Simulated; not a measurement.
# SZr, r2SCAN: a self-consistent calculation at fixed positions

Program: an electronic-structure code (development build), plane waves with its own PAW datasets. The cell is a known structure type with other elements put in, at an estimated volume. It was generated, and needn't be a real material.

## Input

Lengths are in Å, energies in eV and positions fractional. Keys for the starting density, mixing and convergence are left out.

```yaml
crystal:
  lattice:
    - [0.0, 2.630678, 2.630678]
    - [2.630678, 0.0, 2.630678]
    - [2.630678, 2.630678, 0.0]
  atoms:
    - { symbol: S, position: [0.0, 0.0, 0.0] }
    - { symbol: Zr, position: [0.5, 0.5, 0.5] }
kpoints:
  mp_grid: { grid: [6, 6, 6], shift: [0.0, 0.0, 0.0] }
magnetization:
  spin_polarized: false
scf:
  occupations: { method: fermi_dirac, width: 0.0877 }
  lower_state_search: "off"
hamiltonian:
  pseudopotentials: { kind: paw }
  xc: r2scan
basis:
  ecutwfc: 500
```

## Result

- Free energy: -5103.9476 eV per cell, -2551.9738 eV per atom (its zero depends on the PAW datasets)
- Energy extrapolated to zero smearing: -5103.9271 eV per cell
- Valence electrons: 18
- k-points at the start of the run: 16
- Spin: not polarised

Electrons near each atom are the smooth valence density's integral over a sphere (radii in Å: S 1.32, Zr 1.40). The spheres may overlap, only waves up to 11 Å⁻¹ are summed, and the values aren't ionic charges.

| Atom | Electrons |
|---|---|
| S 1 | 5.68 |
| Zr 2 | 10.08 |

Long-wave Fourier components of the smooth valence density, as its integral over the cell times exp(-iG·r), in electrons:

| h k l | d, Å | Re | Im |
|---|---|---|---|
| 0 0 1 | 3.038 | -3.28 | 0.00 |
| 0 1 0 | 3.038 | -3.28 | 0.00 |
| 1 0 0 | 3.038 | -3.28 | 0.00 |
| 1 1 1 | 3.038 | -3.28 | 0.00 |
| 0 1 1 | 2.631 | 7.00 | 0.00 |
| 1 0 1 | 2.631 | 7.00 | 0.00 |
| 1 1 0 | 2.631 | 7.00 | 0.00 |
| 0 1 -1 | 1.860 | 3.23 | 0.00 |
| 1 0 -1 | 1.860 | 3.23 | 0.00 |
| 1 1 2 | 1.860 | 3.23 | 0.00 |
| 1 2 1 | 1.860 | 3.23 | 0.00 |
| 1 -1 0 | 1.860 | 3.23 | 0.00 |
| 2 1 1 | 1.860 | 3.23 | 0.00 |
| 0 1 2 | 1.586 | -1.69 | 0.00 |

This state isn't known to be the ground state.
